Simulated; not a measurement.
# PtGeAg2Se4, r2SCAN with spin-orbit coupling: a self-consistent calculation at fixed positions

Program: an electronic-structure code (development build), plane waves with its own PAW datasets. The cell is a known structure type with other elements put in, at an estimated volume. It was generated, and needn't be a real material.

## Input

Lengths are in Å, energies in eV and positions fractional. Keys for the starting density, mixing and convergence are left out.

```yaml
crystal:
  lattice:
    - [-3.348432, 3.529138, 3.923539]
    - [3.348432, -3.529138, 3.923539]
    - [3.348432, 3.529138, -3.923539]
  atoms:
    - { symbol: Pt, position: [0.0, 0.0, 0.0] }
    - { symbol: Ge, position: [0.5, 0.5, 0.0] }
    - { symbol: Ag, position: [0.69269, 0.19269, 0.5] }
    - { symbol: Ag, position: [0.30731, 0.80731, 0.5] }
    - { symbol: Se, position: [0.52386, 0.53313, 0.40103] }
    - { symbol: Se, position: [0.1321, 0.12283, 0.59897] }
    - { symbol: Se, position: [0.47614, 0.87717, 0.00927] }
    - { symbol: Se, position: [0.8679, 0.46687, 0.99073] }
kpoints:
  mp_grid: { grid: [4, 4, 4], shift: [0.0, 0.0, 0.0] }
magnetization:
  noncollinear: true
  spin_orbit: true
scf:
  occupations: { method: fermi_dirac }
hamiltonian:
  pseudopotentials: { kind: paw_fr }
  xc: r2scan
basis:
  ecutwfc: 500
```

## Result

- Free energy: -53902.1314 eV per cell, -6737.7664 eV per atom (its zero depends on the PAW datasets)
- Energy extrapolated to zero smearing: -53902.0456 eV per cell
- Valence electrons: 134
- k-points at the start of the run: 64 (the crystal's symmetry wasn't imposed)
- Spin: spinor wavefunctions, with every site's spin moment under 0.01 μB

Electrons near each atom are the smooth valence density's integral over a sphere (radii in Å: Pt 1.40, Ge 1.40, Ag 1.40, Se 1.40). The spheres may overlap, only waves up to 11 Å⁻¹ are summed, and the values aren't ionic charges.

| Atom | Electrons |
|---|---|
| Pt 1 | 16.51 |
| Ge 2 | 13.13 |
| Ag 3 | 18.19 |
| Ag 4 | 18.19 |
| Se 5 | 15.07 |
| Se 6 | 15.07 |
| Se 7 | 15.07 |
| Se 8 | 15.07 |

Long-wave Fourier components of the smooth valence density, as its integral over the cell times exp(-iG·r), in electrons:

| h k l | d, Å | Re | Im |
|---|---|---|---|
| 0 1 -1 | 5.248 | -17.1 | 0.00 |
| 1 0 0 | 5.248 | -17.1 | 0.00 |
| 0 1 0 | 5.094 | 7.31 | 0.00 |
| 1 0 -1 | 5.094 | 7.31 | 0.00 |
| 1 -1 0 | 4.858 | -0.61 | 0.00 |
| 0 0 1 | 4.858 | -0.61 | 0.00 |
| 1 1 -1 | 3.924 | -25.9 | 0.00 |
| 1 -1 1 | 3.529 | 13.7 | 0.00 |
| 1 -1 -1 | 3.348 | 9.90 | 0.00 |
| 0 2 -1 | 3.052 | 37.6 | 33.1 |
| 1 1 0 | 3.052 | 37.6 | -33.1 |
| 1 1 -2 | 3.052 | 37.6 | -33.1 |
| 2 0 -1 | 3.052 | 37.6 | 33.1 |
| 2 -1 0 | 2.901 | 14.1 | -22.8 |

This state isn't known to be the ground state.
